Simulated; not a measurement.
# NbO6Ba2N, a composed functional: a self-consistent calculation at fixed positions

Program: an electronic-structure code (development build), plane waves with its own PAW datasets. The cell is a known structure type with other elements put in, then strained and with its atoms displaced. It was generated, and needn't be a real material.

## Input

Lengths are in Å, energies in eV and positions fractional. Keys for the starting density, mixing and convergence are left out.

```yaml
crystal:
  lattice:
    - [0.073841, 5.870191, -0.081004]
    - [5.711336, 0.073841, -0.063563]
    - [2.937634, 3.029421, -4.263621]
  atoms:
    - { symbol: Nb, position: [0.505519, 0.506025, 0.004534] }
    - { symbol: O, position: [0.294801, 0.260037, 0.997863] }
    - { symbol: O, position: [0.228844, 0.712592, 0.000503] }
    - { symbol: O, position: [0.67146, 0.714869, 0.043579] }
    - { symbol: O, position: [0.775114, 0.274292, 0.955705] }
    - { symbol: Ba, position: [0.754633, 0.273793, 0.49142] }
    - { symbol: Ba, position: [0.255545, 0.71906, 0.508615] }
    - { symbol: O, position: [0.282018, 0.285881, 0.424691] }
    - { symbol: O, position: [0.730154, 0.721957, 0.540234] }
    - { symbol: "N", position: [0.979494, 0.983018, 0.017329] }
kpoints:
  mp_grid: { grid: [2, 2, 3], shift: [0, 0, 0] }
magnetization:
  spin_polarized: false
scf:
  occupations: { method: cold, width: 0.0143 }
hamiltonian:
  pseudopotentials: { kind: paw }
  xc: { exchange: pbesol, correlation: pbesol, exx: { coeff: 0.078 } }
basis:
  ecutwfc: 420
```

## Result

The hybrid ran on the mesh above. Its free energy and density were then corrected to a 4×4×4 mesh, by adding the change that a PBEsol run showed between the two meshes.

- Free energy: -19989.4509 eV per cell, -1998.9451 eV per atom (its zero depends on the PAW datasets)
- Valence electrons: 74
- k-points at the start of the run: 8
- Spin: not polarised

Electrons near each atom are the smooth valence density's integral over a sphere (radii in Å: Nb 1.40, O 0.95, Ba 1.40, N 1.02). The spheres may overlap, only waves up to 11 Å⁻¹ are summed, and the values aren't ionic charges.

| Atom | Electrons |
|---|---|
| Nb 1 | 13.22 |
| O 2 | 5.60 |
| O 3 | 5.59 |
| O 4 | 5.78 |
| O 5 | 5.56 |
| Ba 6 | 7.36 |
| Ba 7 | 7.38 |
| O 8 | 5.76 |
| O 9 | 5.58 |
| N 10 | 3.93 |

Long-wave Fourier components of the smooth valence density, as its integral over the cell times exp(-iG·r), in electrons:

| h k l | d, Å | Re | Im |
|---|---|---|---|
| 1 0 1 | 4.868 | -9.56 | 0.54 |
| 0 1 1 | 4.766 | -6.29 | 0.40 |
| 1 0 0 | 4.746 | -9.78 | 0.35 |
| 0 1 0 | 4.672 | -13.3 | 0.54 |
| 0 0 1 | 4.189 | 12.5 | -1.67 |
| 1 1 1 | 4.144 | 12.5 | 1.38 |
| 1 -1 0 | 4.041 | 11.9 | 1.36 |
| 1 1 2 | 2.998 | 7.96 | 1.13 |
| 2 0 1 | 2.934 | 9.00 | -1.91 |
| 1 -1 1 | 2.914 | 7.75 | -3.20 |
| 1 -1 -1 | 2.904 | 6.91 | 4.22 |
| 1 1 0 | 2.896 | 8.18 | -0.48 |
| 0 2 1 | 2.854 | 6.98 | -1.65 |
| 1 0 2 | 2.549 | -1.05 | 0.96 |

This state isn't known to be the ground state.
